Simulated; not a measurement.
# O4Zr2, PBE: a self-consistent calculation at fixed positions

Program: an electronic-structure code (development build), plane waves with its own PAW datasets. The cell is strained, with displaced atoms. It was generated, and needn't be a real material.

## Input

Lengths are in Å, energies in eV and positions fractional. Keys for the starting density, mixing and convergence are left out.

```yaml
crystal:
  lattice:
    - [3.65051184, -0.00038011, -0.00049987]
    - [-0.00038011, 3.65054655, -2.08e-05]
    - [-0.00072119, -3.001e-05, 5.26616637]
  atoms:
    - { symbol: O, position: [0.01212266, 0.49844451, 0.06158595] }
    - { symbol: O, position: [0.00673835, 0.489417, 0.54373062] }
    - { symbol: O, position: [0.48037123, 0.00113511, 0.44171062] }
    - { symbol: O, position: [0.48549962, 0.98145401, 0.95999711] }
    - { symbol: Zr, position: [0.99001912, 0.01572803, 0.99950029] }
    - { symbol: Zr, position: [0.48295839, 0.50207587, 0.51324933] }
kpoints:
  mp_grid: { grid: [5, 5, 4], shift: [0.5, 0.5, 0.0] }
magnetization:
  spin_polarized: false
scf:
  occupations: { method: methfessel_paxton, width: 0.038 }
  lower_state_search: "off"
hamiltonian:
  pseudopotentials: { kind: paw }
  xc: pbe
basis:
  ecutwfc: 420
```

## Result

- Free energy: -10639.9968 eV per cell, -1773.3328 eV per atom (its zero depends on the PAW datasets)
- Energy extrapolated to zero smearing: -10639.9968 eV per cell
- Valence electrons: 48
- k-points at the start of the run: 51
- Spin: not polarised

Electrons near each atom are the smooth valence density's integral over a sphere (radii in Å: O 0.95, Zr 1.40). The spheres may overlap, only waves up to 11 Å⁻¹ are summed, and the values aren't ionic charges.

| Atom | Electrons |
|---|---|
| O 1 | 5.95 |
| O 2 | 6.00 |
| O 3 | 5.93 |
| O 4 | 5.96 |
| Zr 5 | 11.62 |
| Zr 6 | 11.66 |

Long-wave Fourier components of the smooth valence density, as its integral over the cell times exp(-iG·r), in electrons:

| h k l | d, Å | Re | Im |
|---|---|---|---|
| 0 0 1 | 5.266 | 0.02 | -0.43 |
| 0 1 0 | 3.651 | -0.06 | -0.45 |
| 1 0 0 | 3.651 | 0.06 | -2.01 |
| 1 0 -1 | 3.001 | 11.6 | 1.46 |
| 0 1 -1 | 3.000 | 12.2 | 0.62 |
| 0 1 1 | 3.000 | 12.0 | -0.38 |
| 1 0 1 | 3.000 | 11.3 | 0.54 |
| 0 0 2 | 2.633 | 23.8 | -1.14 |
| 1 -1 0 | 2.582 | -6.68 | 1.76 |
| 1 1 0 | 2.581 | -6.56 | -0.87 |
| 1 -1 -1 | 2.318 | 0.19 | -0.51 |
| 1 -1 1 | 2.318 | -0.27 | 1.74 |
| 1 1 -1 | 2.318 | -0.02 | -1.72 |
| 1 1 1 | 2.317 | 0.20 | 0.56 |

This state isn't known to be the ground state.
